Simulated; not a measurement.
# GeC2N2OH, HSE06: a self-consistent calculation at fixed positions

Program: an electronic-structure code (development build), plane waves with its own PAW datasets. The system is an isolated atom, molecule or cluster in a periodic box.

## Input

Lengths are in Å, energies in eV and positions fractional. Keys for the starting density, mixing and convergence are left out.

```yaml
crystal:
  lattice:
    - [12.1942, 0.0, 0.0]
    - [0.0, 11.61392, 0.0]
    - [0.0, 0.0, 10.627506]
  atoms:
    - { symbol: Ge, position: [0.488477266, 0.508800214, 0.565844562], spin: 1.0 }
    - { symbol: C, position: [0.383667297, 0.542028113, 0.423003921] }
    - { symbol: "N", position: [0.319723854, 0.559624611, 0.344851388] }
    - { symbol: C, position: [0.607472569, 0.624439773, 0.602932849] }
    - { symbol: "N", position: [0.680276146, 0.689572987, 0.6227217] }
    - { symbol: O, position: [0.477286227, 0.377572535, 0.655148612] }
    - { symbol: H, position: [0.52008893, 0.310427013, 0.624346115] }
kpoints:
  mp_grid: { grid: [1, 1, 1], shift: [0, 0, 0] }
magnetization:
  spin_polarized: true
scf:
  occupations: { method: fermi_dirac }
hamiltonian:
  pseudopotentials: { kind: paw }
  xc: hse06
basis:
  ecutwfc: 420
```

## Result

- Free energy: -6142.2607 eV per cell, -877.4658 eV per atom (its zero depends on the PAW datasets)
- Energy extrapolated to zero smearing: -6142.2606 eV per cell
- Valence electrons: 39
- k-points at the start of the run: 1
- Spin: collinear
- Total spin moment of the cell: about 1.0 μB

Electrons near each atom are the smooth valence density's integral over a sphere (radii in Å: Ge 1.40, C 1.06, N 1.02, O 0.95, H 0.66). The spheres may overlap, only waves up to 11 Å⁻¹ are summed, and the values aren't ionic charges. The spin moments are the program's own, from other spheres that don't overlap.

| Atom | Electrons | Spin moment, μB |
|---|---|---|
| Ge 1 | 13.29 | 0.11 |
| C 2 | 4.59 | -0.02 |
| N 3 | 5.21 | 0.04 |
| C 4 | 4.49 | -0.02 |
| N 5 | 5.14 | 0.05 |
| O 6 | 5.81 | 0.00 |
| H 7 | 0.97 | 0.01 |

Long-wave Fourier components of the smooth valence density, as its integral over the cell times exp(-iG·r), in electrons:

| h k l | d, Å | Re | Im |
|---|---|---|---|
| 1 0 0 | 12.194 | -30.1 | -1.94 |
| 0 1 0 | 11.614 | -30.8 | 6.03 |
| 0 0 1 | 10.627 | -28.6 | 10.7 |
| 1 1 0 | 8.410 | 20.7 | 3.43 |
| 1 -1 0 | 8.410 | 28.6 | 6.10 |
| 1 0 1 | 8.012 | 14.5 | -9.80 |
| 1 0 -1 | 8.012 | 30.9 | 11.6 |
| 0 1 1 | 7.840 | 24.0 | -11.3 |
| 0 1 -1 | 7.840 | 22.3 | 1.28 |
| 1 1 1 | 6.595 | -12.7 | 0.69 |
| 1 1 -1 | 6.595 | -19.8 | -3.03 |
| 1 -1 1 | 6.595 | -14.5 | 8.50 |
| 1 -1 -1 | 6.595 | -29.6 | -18.1 |
| 2 0 0 | 6.097 | 13.4 | 3.35 |

This state isn't known to be the ground state.
